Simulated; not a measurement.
# CaTe, r2SCAN: a self-consistent calculation at fixed positions

Program: an electronic-structure code (development build), plane waves with its own PAW datasets. The cell is a slab in vacuum. It was generated, and needn't be a real material.

## Input

Lengths are in Å, energies in eV and positions fractional. Keys for the starting density, mixing and convergence are left out.

```yaml
crystal:
  lattice:
    - [4.519594, 0.0, 0.0]
    - [-0.082163, -4.587839, 0.0]
    - [0.0, 0.0, 13.39953]
  atoms:
    - { symbol: Ca, position: [0.224403, 0.799171, 0.130284] }
    - { symbol: Te, position: [0.749866, 0.247241, 0.136114] }
kpoints:
  mp_grid: { grid: [4, 4, 1], shift: [0.0, 0.0, 0.0] }
magnetization:
  spin_polarized: false
scf:
  occupations: { method: fermi_dirac }
  lower_state_search: "off"
hamiltonian:
  pseudopotentials: { kind: paw }
  xc: r2scan
basis:
  ecutwfc: 500
```

## Result

- Free energy: -8819.1510 eV per cell, -4409.5755 eV per atom (its zero depends on the PAW datasets)
- Energy extrapolated to zero smearing: -8819.1510 eV per cell
- Valence electrons: 26
- k-points at the start of the run: 10
- Spin: not polarised

Electrons near each atom are the smooth valence density's integral over a sphere (radii in Å: Ca 1.40, Te 1.40). The spheres may overlap, only waves up to 11 Å⁻¹ are summed, and the values aren't ionic charges.

| Atom | Electrons |
|---|---|
| Ca 1 | 8.29 |
| Te 2 | 14.19 |

Long-wave Fourier components of the smooth valence density, as its integral over the cell times exp(-iG·r), in electrons:

| h k l | d, Å | Re | Im |
|---|---|---|---|
| 0 0 1 | 13.399 | 16.7 | -18.7 |
| 0 0 2 | 6.700 | -2.56 | -22.6 |
| 0 1 0 | 4.588 | 2.44 | -5.93 |
| 1 0 0 | 4.519 | 1.14 | 5.64 |
| 0 0 3 | 4.466 | -16.0 | -11.4 |
| 0 1 1 | 4.340 | -2.82 | -5.30 |
| 0 1 -1 | 4.340 | 6.06 | -1.81 |
| 1 0 1 | 4.282 | 5.00 | 2.54 |
| 1 0 -1 | 4.282 | -3.47 | 4.18 |
| 0 1 2 | 3.785 | -5.10 | -1.08 |
| 0 1 -2 | 3.785 | 4.77 | 3.36 |
| 1 0 2 | 3.746 | 4.60 | -2.17 |
| 1 0 -2 | 3.746 | -4.74 | -0.07 |
| 0 0 4 | 3.350 | -16.1 | 3.66 |

This state isn't known to be the ground state.
